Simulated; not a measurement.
# SrSn2Ag2Mg3Sb2, r2SCAN: a self-consistent calculation at fixed positions

Program: an electronic-structure code (development build), plane waves with its own PAW datasets. The cell is a stack of two films. It was generated, and needn't be a real material.

## Input

Lengths are in Å, energies in eV and positions fractional. Keys for the starting density, mixing and convergence are left out.

```yaml
crystal:
  lattice:
    - [8.502134, -0.011507, -0.063083]
    - [-0.596469, 4.641265, 0.01836]
    - [-0.054511, 0.022122, 7.291964]
  atoms:
    - { symbol: Sr, position: [0.466147, 0.190985, 0.20171] }
    - { symbol: Sn, position: [0.79323, 0.786139, 0.179905] }
    - { symbol: Sn, position: [0.177096, 0.563892, 0.290838] }
    - { symbol: Ag, position: [0.065727, 0.938716, 0.107985] }
    - { symbol: Ag, position: [0.86891, 0.399305, 0.371271] }
    - { symbol: Mg, position: [0.280533, 0.351525, 0.584502] }
    - { symbol: Sb, position: [0.498784, 0.758935, 0.739543] }
    - { symbol: Sb, position: [0.028998, 0.289442, 0.929445] }
    - { symbol: Mg, position: [0.902693, 0.805801, 0.744448] }
    - { symbol: Mg, position: [0.64417, 0.294729, 0.911348] }
kpoints:
  mp_grid: { grid: [2, 4, 3], shift: [0.5, 0.0, 0.0] }
magnetization:
  spin_polarized: false
scf:
  occupations: { method: cold, width: 0.0168 }
  lower_state_search: "off"
hamiltonian:
  pseudopotentials: { kind: paw }
  xc: r2scan
basis:
  ecutwfc: 500
```

## Result

- Free energy: -49612.7534 eV per cell, -4961.2753 eV per atom (its zero depends on the PAW datasets)
- Energy extrapolated to zero smearing: -49612.7531 eV per cell
- Valence electrons: 136
- k-points at the start of the run: 12
- Spin: not polarised

Electrons near each atom are the smooth valence density's integral over a sphere (radii in Å: Sr 1.40, Sn 1.40, Ag 1.40, Mg 1.40, Sb 1.40). The spheres may overlap, only waves up to 11 Å⁻¹ are summed, and the values aren't ionic charges.

| Atom | Electrons |
|---|---|
| Sr 1 | 8.05 |
| Sn 2 | 12.45 |
| Sn 3 | 12.45 |
| Ag 4 | 18.79 |
| Ag 5 | 18.15 |
| Mg 6 | 8.89 |
| Sb 7 | 13.10 |
| Sb 8 | 13.55 |
| Mg 9 | 8.73 |
| Mg 10 | 8.90 |

Long-wave Fourier components of the smooth valence density, as its integral over the cell times exp(-iG·r), in electrons:

| h k l | d, Å | Re | Im |
|---|---|---|---|
| 1 0 0 | 8.431 | 29.0 | 5.92 |
| 0 0 1 | 7.291 | 17.1 | -17.3 |
| 1 0 -1 | 5.553 | 10.5 | 26.7 |
| 1 0 1 | 5.477 | 10.4 | -18.2 |
| 0 1 0 | 4.640 | -9.95 | -1.25 |
| 1 -1 0 | 4.306 | 4.81 | 1.27 |
| 2 0 0 | 4.215 | 14.6 | 2.56 |
| 0 1 1 | 3.925 | 20.4 | 3.97 |
| 0 1 -1 | 3.904 | 24.6 | -2.94 |
| 1 1 0 | 3.861 | -4.37 | 0.19 |
| 1 -1 -1 | 3.729 | 29.7 | -18.6 |
| 1 -1 1 | 3.687 | -4.39 | 0.61 |
| 2 0 -1 | 3.672 | 20.5 | -41.1 |
| 0 0 2 | 3.646 | -20.7 | 1.03 |

This state isn't known to be the ground state.
